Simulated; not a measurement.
# Pb2Cs2I4Sn2, r2SCAN: a self-consistent calculation at fixed positions

Program: an electronic-structure code (development build), plane waves with its own PAW datasets. The cell is a slab in vacuum. It was generated, and needn't be a real material.

## Input

Lengths are in Å, energies in eV and positions fractional. Keys for the starting density, mixing and convergence are left out.

```yaml
crystal:
  lattice:
    - [5.14785, 0.0, 0.0]
    - [-0.399432, -15.379717, 0.0]
    - [0.0, 0.0, 13.950537]
  atoms:
    - { symbol: Pb, position: [0.559866, 0.018335, 0.32553] }
    - { symbol: Pb, position: [0.540133, 0.499195, 0.326387] }
    - { symbol: Cs, position: [0.477595, 0.265293, 0.088677] }
    - { symbol: Cs, position: [0.527909, 0.758465, 0.177822] }
    - { symbol: I, position: [0.014172, 0.160978, 0.318663] }
    - { symbol: I, position: [0.977851, 0.665897, 0.336207] }
    - { symbol: I, position: [0.09925, 0.866669, 0.305576] }
    - { symbol: I, position: [0.039588, 0.346387, 0.328151] }
    - { symbol: Sn, position: [0.501111, 0.999679, 0.143981] }
    - { symbol: Sn, position: [0.455024, 0.505893, 0.167357] }
kpoints:
  mp_grid: { grid: [4, 2, 1], shift: [0.0, 0.0, 0.0] }
magnetization:
  spin_polarized: false
scf:
  occupations: { method: methfessel_paxton, width: 0.2541 }
  lower_state_search: "off"
hamiltonian:
  pseudopotentials: { kind: paw }
  xc: r2scan
basis:
  ecutwfc: 500
```

## Result

- Free energy: -77400.1663 eV per cell, -7740.0166 eV per atom (its zero depends on the PAW datasets)
- Energy extrapolated to zero smearing: -77400.1561 eV per cell
- Valence electrons: 142
- k-points at the start of the run: 6
- Spin: not polarised

Electrons near each atom are the smooth valence density's integral over a sphere (radii in Å: Pb 1.40, Cs 1.40, I 1.40, Sn 1.40). The spheres may overlap, only waves up to 11 Å⁻¹ are summed, and the values aren't ionic charges.

| Atom | Electrons |
|---|---|
| Pb 1 | 12.05 |
| Pb 2 | 12.22 |
| Cs 3 | 6.66 |
| Cs 4 | 6.71 |
| I 5 | 15.08 |
| I 6 | 15.08 |
| I 7 | 15.09 |
| I 8 | 15.06 |
| Sn 9 | 12.20 |
| Sn 10 | 12.47 |

Long-wave Fourier components of the smooth valence density, as its integral over the cell times exp(-iG·r), in electrons:

| h k l | d, Å | Re | Im |
|---|---|---|---|
| 0 1 0 | 15.380 | 1.66 | -1.93 |
| 0 0 1 | 13.950 | -15.7 | -118 |
| 0 1 1 | 10.333 | 3.64 | -3.13 |
| 0 1 -1 | 10.333 | 1.45 | 0.18 |
| 0 2 0 | 7.690 | 14.4 | 1.01 |
| 0 0 2 | 6.975 | -61.8 | 32.7 |
| 0 2 1 | 6.734 | 5.22 | -10.2 |
| 0 2 -1 | 6.734 | 2.78 | 16.1 |
| 0 1 2 | 6.353 | 0.29 | -8.33 |
| 0 1 -2 | 6.353 | -3.82 | -3.54 |
| 0 2 2 | 5.167 | -5.03 | -11.1 |
| 0 2 -2 | 5.167 | -11.7 | 6.92 |
| 1 0 0 | 5.146 | -2.10 | -7.15 |
| 0 3 0 | 5.127 | 2.55 | 0.66 |

This state isn't known to be the ground state.
